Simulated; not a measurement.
# As4Ho2Cu2, r2SCAN: a self-consistent calculation at fixed positions

Program: an electronic-structure code (development build), plane waves with its own PAW datasets. The cell is a crystal's, with a point defect. It was generated, and needn't be a real material.

## Input

Lengths are in Å, energies in eV and positions fractional. Keys for the starting density, mixing and convergence are left out.

```yaml
crystal:
  lattice:
    - [3.840191, 0.000673, -0.05014]
    - [0.000673, 3.83571, -0.025217]
    - [-0.127187, -0.063967, 9.662471]
  atoms:
    - { symbol: As, position: [0.745299, 0.249621, 0.000423] }
    - { symbol: As, position: [0.234565, 0.761624, 0.003486] }
    - { symbol: As, position: [0.246478, 0.251676, 0.662429] }
    - { symbol: As, position: [0.737134, 0.723829, 0.334892] }
    - { symbol: Ho, position: [0.763724, 0.259544, 0.506995] }
    - { symbol: Cu, position: [0.261247, 0.733491, 0.507552] }
    - { symbol: Ho, position: [0.290115, 0.259092, 0.237621] }
    - { symbol: Cu, position: [0.749987, 0.76027, 0.764626] }
kpoints:
  mp_grid: { grid: [5, 5, 2], shift: [0.0, 0.5, 0.0] }
magnetization:
  spin_polarized: false
scf:
  occupations: { method: fermi_dirac }
  lower_state_search: standard
hamiltonian:
  pseudopotentials: { kind: paw }
  xc: r2scan
basis:
  ecutwfc: 500
```

## Result

- Free energy: -55377.6095 eV per cell, -6922.2012 eV per atom (its zero depends on the PAW datasets)
- Energy extrapolated to zero smearing: -55377.2547 eV per cell
- Valence electrons: 140
- k-points at the start of the run: 26
- Spin: not polarised

Electrons near each atom are the smooth valence density's integral over a sphere (radii in Å: As 1.40, Ho 1.40, Cu 1.40). The spheres may overlap, only waves up to 11 Å⁻¹ are summed, and the values aren't ionic charges.

| Atom | Electrons |
|---|---|
| As 1 | 14.03 |
| As 2 | 14.04 |
| As 3 | 14.46 |
| As 4 | 14.66 |
| Ho 5 | 19.68 |
| Cu 6 | 19.03 |
| Ho 7 | 19.09 |
| Cu 8 | 18.15 |

Long-wave Fourier components of the smooth valence density, as the integral over the cell of the density times exp(-iG·r), in electrons:

| h k l | d, Å | Re | Im |
|---|---|---|---|
| 0 0 1 | 9.659 | -21.2 | -0.19 |
| 0 0 2 | 4.830 | 13.8 | -3.55 |
| 1 0 0 | 3.839 | -3.62 | 0.66 |
| 0 1 0 | 3.836 | -3.65 | 0.32 |
| 1 0 -1 | 3.600 | 11.6 | -3.82 |
| 0 1 -1 | 3.581 | 15.7 | -3.20 |
| 0 1 1 | 3.549 | -6.84 | 3.22 |
| 1 0 1 | 3.536 | -10.4 | 5.76 |
| 0 0 3 | 3.220 | 5.56 | 3.12 |
| 1 0 -2 | 3.045 | 27.9 | -2.21 |
| 0 1 -2 | 3.023 | 21.2 | 0.66 |
| 0 1 2 | 2.984 | -22.8 | -1.21 |
| 1 0 2 | 2.968 | -18.5 | -3.29 |
| 1 1 0 | 2.713 | 0.72 | 1.46 |

This state isn't known to be the ground state. Spin polarisation was switched off, and a magnetic state may lie much lower.
